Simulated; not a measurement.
# Te4Sr2I4, PBEsol: a self-consistent calculation at fixed positions

Program: an electronic-structure code (development build), plane waves with its own PAW datasets. The cell is a known structure type with other elements put in, then strained and with its atoms displaced. It was generated, and needn't be a real material.

## Input

Lengths are in Å, energies in eV and positions fractional. Keys for the starting density, mixing and convergence are left out.

```yaml
crystal:
  lattice:
    - [7.817001, -0.05585, 0.026247]
    - [3.960886, -7.451272, -0.110722]
    - [2.842529, -0.144895, -6.800513]
  atoms:
    - { symbol: Te, position: [0.136782, 0.007466, 0.645492] }
    - { symbol: Te, position: [0.849623, 0.001613, 0.355026] }
    - { symbol: Sr, position: [0.127069, 0.731431, 0.996798] }
    - { symbol: Sr, position: [0.870501, 0.295934, 0.971315] }
    - { symbol: Te, position: [0.674711, 0.982712, 0.093007] }
    - { symbol: Te, position: [0.340957, 0.004383, 0.894347] }
    - { symbol: I, position: [0.410944, 0.611859, 0.244165] }
    - { symbol: I, position: [0.965539, 0.582474, 0.76487] }
    - { symbol: I, position: [0.56082, 0.40071, 0.759079] }
    - { symbol: I, position: [0.037738, 0.420843, 0.243906] }
kpoints:
  mp_grid: { grid: [3, 3, 3], shift: [0.5, 0.5, 0.0] }
magnetization:
  spin_polarized: false
scf:
  occupations: { method: fermi_dirac }
  lower_state_search: "off"
hamiltonian:
  pseudopotentials: { kind: paw }
  xc: pbesol
basis:
  ecutwfc: 420
```

## Result

- Free energy: -64324.9379 eV per cell, -6432.4938 eV per atom (its zero depends on the PAW datasets)
- Energy extrapolated to zero smearing: -64324.7810 eV per cell
- Valence electrons: 152
- k-points at the start of the run: 14
- Spin: not polarised

Electrons near each atom are the smooth valence density's integral over a sphere (radii in Å: Te 1.40, Sr 1.40, I 1.40). The spheres may overlap, only waves up to 11 Å⁻¹ are summed, and the values aren't ionic charges.

| Atom | Electrons |
|---|---|
| Te 1 | 14.01 |
| Te 2 | 13.96 |
| Sr 3 | 8.17 |
| Sr 4 | 8.16 |
| Te 5 | 13.97 |
| Te 6 | 13.96 |
| I 7 | 15.05 |
| I 8 | 15.12 |
| I 9 | 15.07 |
| I 10 | 15.06 |

Long-wave Fourier components of the smooth valence density, as its integral over the cell times exp(-iG·r), in electrons:

| h k l | d, Å | Re | Im |
|---|---|---|---|
| 0 1 0 | 7.419 | 2.65 | 1.88 |
| 0 0 1 | 6.807 | 25.3 | 2.51 |
| 1 0 0 | 6.495 | 17.2 | -1.20 |
| 1 1 0 | 6.493 | 11.1 | 1.69 |
| 1 1 1 | 5.867 | 3.70 | 0.69 |
| 1 0 1 | 5.733 | 0.04 | 0.30 |
| 0 1 1 | 5.106 | 5.72 | 1.99 |
| 0 1 -1 | 4.931 | -6.36 | 1.91 |
| 1 -1 0 | 4.082 | -13.9 | 2.26 |
| 1 2 0 | 4.080 | -10.4 | 0.55 |
| 1 0 -1 | 4.077 | -17.2 | 1.10 |
| 1 1 -1 | 4.031 | -27.2 | -0.02 |
| 1 2 1 | 3.953 | 31.4 | -0.54 |
| 2 1 1 | 3.859 | 1.98 | 1.05 |

This state isn't known to be the ground state.
